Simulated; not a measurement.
# O9BaRh2Bi2, r2SCAN: a self-consistent calculation at fixed positions

Program: an electronic-structure code (development build), plane waves with its own PAW datasets. The cell is a known structure type with other elements put in, at an estimated volume. It was generated, and needn't be a real material.

## Input

Lengths are in Å, energies in eV and positions fractional. Keys for the starting density, mixing and convergence are left out.

```yaml
crystal:
  lattice:
    - [0.0, 3.87197, 0.0]
    - [3.87197, 0.0, 0.0]
    - [1.935985, 1.935985, -12.615632]
  atoms:
    - { symbol: O, position: [0.34032, 0.34032, 0.31936] }
    - { symbol: O, position: [0.65968, 0.65968, 0.68064] }
    - { symbol: Ba, position: [0.0, 0.0, 0.0] }
    - { symbol: Rh, position: [0.412, 0.412, 0.176] }
    - { symbol: Rh, position: [0.588, 0.588, 0.824] }
    - { symbol: O, position: [0.5, 0.5, 0.0] }
    - { symbol: O, position: [0.75, 0.25, 0.5] }
    - { symbol: O, position: [0.25, 0.75, 0.5] }
    - { symbol: O, position: [0.92127, 0.42127, 0.15746] }
    - { symbol: O, position: [0.42127, 0.92127, 0.15746] }
    - { symbol: O, position: [0.07873, 0.57873, 0.84254] }
    - { symbol: O, position: [0.57873, 0.07873, 0.84254] }
    - { symbol: Bi, position: [0.20187, 0.20187, 0.59626] }
    - { symbol: Bi, position: [0.79813, 0.79813, 0.40374] }
kpoints:
  mp_grid: { grid: [5, 5, 2], shift: [0.5, 0.5, 0.5] }
magnetization:
  spin_polarized: false
scf:
  occupations: { method: fermi_dirac }
  lower_state_search: "off"
hamiltonian:
  pseudopotentials: { kind: paw }
  xc: r2scan
basis:
  ecutwfc: 500
```

## Result

- Free energy: -48727.4368 eV per cell, -3480.5312 eV per atom (its zero depends on the PAW datasets)
- Energy extrapolated to zero smearing: -48727.2499 eV per cell
- Valence electrons: 128
- k-points at the start of the run: 15
- Spin: not polarised

Electrons near each atom are the smooth valence density's integral over a sphere (radii in Å: O 0.95, Ba 1.40, Rh 1.40, Bi 1.40). The spheres may overlap, only waves up to 11 Å⁻¹ are summed, and the values aren't ionic charges.

| Atom | Electrons |
|---|---|
| O 1 | 5.65 |
| O 2 | 5.65 |
| Ba 3 | 7.44 |
| Rh 4 | 17.01 |
| Rh 5 | 17.01 |
| O 6 | 5.63 |
| O 7 | 5.73 |
| O 8 | 5.73 |
| O 9 | 5.68 |
| O 10 | 5.68 |
| O 11 | 5.68 |
| O 12 | 5.68 |
| Bi 13 | 12.57 |
| Bi 14 | 12.57 |

Long-wave Fourier components of the smooth valence density, as its integral over the cell times exp(-iG·r), in electrons:

| h k l | d, Å | Re | Im |
|---|---|---|---|
| 0 0 1 | 12.616 | 2.71 | 0.00 |
| 0 0 2 | 6.308 | -0.76 | 0.00 |
| 0 0 3 | 4.205 | -30.4 | 0.00 |
| 0 1 0 | 3.827 | -20.7 | 0.00 |
| 0 1 1 | 3.827 | -20.7 | 0.00 |
| 1 0 0 | 3.827 | -20.7 | 0.00 |
| 1 0 1 | 3.827 | -20.7 | 0.00 |
| 0 1 2 | 3.517 | -2.91 | 0.00 |
| 0 1 -1 | 3.517 | -2.91 | 0.00 |
| 1 0 2 | 3.517 | -2.91 | 0.00 |
| 1 0 -1 | 3.517 | -2.91 | 0.00 |
| 0 0 4 | 3.154 | -15.0 | 0.00 |
| 0 1 3 | 3.072 | 31.9 | 0.00 |
| 0 1 -2 | 3.072 | 31.9 | 0.00 |

This state isn't known to be the ground state.
